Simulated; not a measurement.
# Er2S4Tl2, PBE: a self-consistent calculation at fixed positions

Program: an electronic-structure code (development build), plane waves with its own PAW datasets. The cell matches entry 1527313 of the Crystallography Open Database, at 0.960 times its volume per atom.

## Input

Lengths are in Å, energies in eV and positions fractional. Keys for the starting density, mixing and convergence are left out.

```yaml
crystal:
  lattice:
    - [1.9537352, 1.12798736, 7.37891404]
    - [-3.90747039, 2.25597473, 14.75782809]
    - [0.0, -2.25597473, 7.37891404]
  atoms:
    - { symbol: Er, position: [0.0, 0.0, 0.0], spin: 3.0 }
    - { symbol: Er, position: [0.0, 0.5, 0.0], spin: -3.0 }
    - { symbol: S, position: [0.27, 0.135, 0.27] }
    - { symbol: S, position: [0.27, 0.635, 0.27] }
    - { symbol: S, position: [0.73, 0.365, 0.73] }
    - { symbol: S, position: [0.73, 0.865, 0.73] }
    - { symbol: Tl, position: [0.5, 0.25, 0.5] }
    - { symbol: Tl, position: [0.5, 0.75, 0.5] }
kpoints:
  mp_grid: { grid: [5, 3, 5], shift: [0.5, 0.0, 0.5] }
magnetization:
  spin_polarized: true
scf:
  occupations: { method: fermi_dirac, width: 0.0143 }
hamiltonian:
  pseudopotentials: { kind: paw }
  xc: pbe
basis:
  ecutwfc: 420
```

## Result

- Free energy: -50681.8510 eV per cell, -6335.2314 eV per atom (its zero depends on the PAW datasets)
- Energy extrapolated to zero smearing: -50681.8509 eV per cell
- Valence electrons: 94
- k-points at the start of the run: 24
- Spin: collinear
- Total spin moment of the cell: about 0.0 μB

Electrons near each atom are the smooth valence density's integral over a sphere (radii in Å: Er 1.40, S 1.32, Tl 1.40). The spheres may overlap, only waves up to 11 Å⁻¹ are summed, and the values aren't ionic charges. The spin moments are the program's own, from other spheres that don't overlap.

| Atom | Electrons | Spin moment, μB |
|---|---|---|
| Er 1 | 20.00 | 2.77 |
| Er 2 | 20.00 | -2.77 |
| S 3 | 5.41 | 0.01 |
| S 4 | 5.41 | -0.01 |
| S 5 | 5.41 | -0.01 |
| S 6 | 5.41 | 0.01 |
| Tl 7 | 11.16 | 0.00 |
| Tl 8 | 11.16 | 0.00 |

Long-wave Fourier components of the smooth valence density, as its integral over the cell times exp(-iG·r), in electrons:

| h k l | d, Å | Re | Im |
|---|---|---|---|
| 1 2 1 | 7.379 | 25.2 | 0.00 |
| 2 4 2 | 3.689 | 38.7 | 0.00 |
| 0 2 0 | 3.345 | 13.7 | 0.00 |
| 0 0 1 | 3.345 | 13.7 | 0.00 |
| 1 0 0 | 3.345 | 13.7 | 0.00 |
| 1 0 1 | 3.236 | 33.4 | 0.00 |
| 0 2 1 | 3.236 | 33.4 | 0.00 |
| 1 2 0 | 3.236 | 33.4 | 0.00 |
| 1 4 1 | 2.887 | 50.2 | 0.00 |
| 1 2 2 | 2.887 | 50.2 | 0.00 |
| 2 2 1 | 2.887 | 50.2 | 0.00 |
| 2 2 2 | 2.689 | 9.41 | 0.00 |
| 1 4 2 | 2.689 | 9.41 | 0.00 |
| 2 4 1 | 2.689 | 9.41 | 0.00 |

This state isn't known to be the ground state. An open f shell has many self-consistent states, and a run often ends in a higher one.
